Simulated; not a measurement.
# Ir5Gd, PBE: a self-consistent calculation at fixed positions

Program: an electronic-structure code (development build), plane waves with its own PAW datasets. The cell is a known structure type with other elements put in, then strained and with its atoms displaced. It was generated, and needn't be a real material.

## Input

Lengths are in Å, energies in eV and positions fractional. Keys for the starting density, mixing and convergence are left out.

```yaml
crystal:
  lattice:
    - [2.460243, 4.352555, -0.017108]
    - [-2.636532, 4.454335, -0.03831]
    - [0.017269, -0.026061, 4.254718]
  atoms:
    - { symbol: Ir, position: [0.338522, 0.319605, 0.962041] }
    - { symbol: Ir, position: [0.687814, 0.663824, 0.993084] }
    - { symbol: Ir, position: [0.480883, 0.528746, 0.518927] }
    - { symbol: Ir, position: [0.51957, 0.9858, 0.496203] }
    - { symbol: Ir, position: [0.999076, 0.484109, 0.477059] }
    - { symbol: Gd, position: [0.984188, 0.001931, 0.005456] }
kpoints:
  mp_grid: { grid: [4, 4, 4], shift: [0.5, 0.5, 0.0] }
magnetization:
  spin_polarized: false
scf:
  occupations: { method: cold, width: 0.1466 }
  lower_state_search: "off"
hamiltonian:
  pseudopotentials: { kind: paw }
  xc: pbe
basis:
  ecutwfc: 420
```

## Result

- Free energy: -69001.6342 eV per cell, -11500.2724 eV per atom (its zero depends on the PAW datasets)
- Energy extrapolated to zero smearing: -69001.6037 eV per cell
- Valence electrons: 103
- k-points at the start of the run: 32
- Spin: not polarised

Electrons near each atom are the smooth valence density's integral over a sphere (radii in Å: Ir 1.40, Gd 1.40). The spheres may overlap, only waves up to 11 Å⁻¹ are summed, and the values aren't ionic charges.

| Atom | Electrons |
|---|---|
| Ir 1 | 16.39 |
| Ir 2 | 16.45 |
| Ir 3 | 16.49 |
| Ir 4 | 16.50 |
| Ir 5 | 16.58 |
| Gd 6 | 16.01 |

Long-wave Fourier components of the smooth valence density, as its integral over the cell times exp(-iG·r), in electrons:

| h k l | d, Å | Re | Im |
|---|---|---|---|
| 0 1 0 | 4.487 | -11.6 | 1.42 |
| 1 1 0 | 4.401 | -14.3 | -0.07 |
| 1 0 0 | 4.334 | -11.1 | 2.45 |
| 0 0 1 | 4.254 | 0.43 | 2.52 |
| 0 1 -1 | 3.108 | 9.72 | -0.51 |
| 1 1 -1 | 3.077 | 11.0 | 1.45 |
| 0 1 1 | 3.067 | 12.5 | -3.70 |
| 1 1 1 | 3.040 | 7.50 | 3.33 |
| 1 0 1 | 3.037 | 13.3 | -2.25 |
| 1 0 -1 | 3.035 | 9.63 | 6.16 |
| 1 2 0 | 2.587 | 17.3 | 4.28 |
| 1 -1 0 | 2.547 | 16.7 | 3.72 |
| 2 1 0 | 2.499 | 16.2 | -2.79 |
| 0 2 0 | 2.243 | 19.9 | -0.80 |

This state isn't known to be the ground state.
